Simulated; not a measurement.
# Ca4Ni4N4, PBE: a self-consistent calculation at fixed positions

Program: an electronic-structure code (development build), plane waves with its own PAW datasets. The cell is a slab in vacuum. It was generated, and needn't be a real material.

## Input

Lengths are in Å, energies in eV and positions fractional. Keys for the starting density, mixing and convergence are left out.

```yaml
crystal:
  lattice:
    - [3.590304, 0.0, 0.0]
    - [-0.077415, -7.814644, 0.0]
    - [0.0, 0.0, 16.756361]
  atoms:
    - { symbol: Ca, position: [0.980151, 0.869123, 0.116158] }
    - { symbol: Ca, position: [0.985455, 0.084193, 0.303821] }
    - { symbol: Ca, position: [0.013091, 0.267805, 0.021849] }
    - { symbol: Ca, position: [0.985159, 0.47643, 0.21831] }
    - { symbol: Ni, position: [0.503226, 0.192954, 0.170156] }
    - { symbol: Ni, position: [0.495052, 0.392479, 0.351898] }
    - { symbol: Ni, position: [0.486306, 0.585563, 0.076581] }
    - { symbol: Ni, position: [0.508972, 0.775079, 0.256854] }
    - { symbol: "N", position: [0.493558, 0.079429, 0.075742] }
    - { symbol: "N", position: [0.448186, 0.287954, 0.254889] }
    - { symbol: "N", position: [0.995661, 0.58938, 0.075342] }
    - { symbol: "N", position: [0.009035, 0.773362, 0.262258] }
kpoints:
  mp_grid: { grid: [5, 3, 1], shift: [0.0, 0.0, 0.0] }
magnetization:
  spin_polarized: false
scf:
  occupations: { method: fermi_dirac }
  lower_state_search: "off"
hamiltonian:
  pseudopotentials: { kind: paw }
  xc: pbe
basis:
  ecutwfc: 420
```

## Result

- Free energy: -32164.7674 eV per cell, -2680.3973 eV per atom (its zero depends on the PAW datasets)
- Energy extrapolated to zero smearing: -32164.5991 eV per cell
- Valence electrons: 132
- k-points at the start of the run: 8
- Spin: not polarised

Electrons near each atom are the smooth valence density's integral over a sphere (radii in Å: Ca 1.40, Ni 1.38, N 1.02). The spheres may overlap, only waves up to 11 Å⁻¹ are summed, and the values aren't ionic charges.

| Atom | Electrons |
|---|---|
| Ca 1 | 8.60 |
| Ca 2 | 8.51 |
| Ca 3 | 8.47 |
| Ca 4 | 8.67 |
| Ni 5 | 18.76 |
| Ni 6 | 17.54 |
| Ni 7 | 18.26 |
| Ni 8 | 18.24 |
| N 9 | 4.75 |
| N 10 | 5.15 |
| N 11 | 4.91 |
| N 12 | 4.88 |

Long-wave Fourier components of the smooth valence density, as the integral over the cell of the density times exp(-iG·r), in electrons:

| h k l | d, Å | Re | Im |
|---|---|---|---|
| 0 0 1 | 16.756 | 36.8 | -97.0 |
| 0 0 2 | 8.378 | -31.2 | -27.0 |
| 0 1 0 | 7.815 | -15.8 | -8.69 |
| 0 1 1 | 7.082 | -6.70 | 10.7 |
| 0 1 -1 | 7.082 | 1.14 | -4.20 |
| 0 1 2 | 5.715 | -0.04 | -6.12 |
| 0 1 -2 | 5.715 | -15.7 | 0.55 |
| 0 0 3 | 5.585 | 11.1 | -3.62 |
| 0 1 3 | 4.544 | -18.1 | 10.1 |
| 0 1 -3 | 4.544 | -7.14 | -16.7 |
| 0 0 4 | 4.189 | 1.64 | -28.7 |
| 0 2 0 | 3.907 | -16.2 | -3.53 |
| 0 2 1 | 3.805 | -0.24 | -7.28 |
| 0 2 -1 | 3.805 | -5.42 | -38.8 |

This state isn't known to be the ground state. Spin polarisation was switched off, and a magnetic state may lie much lower.
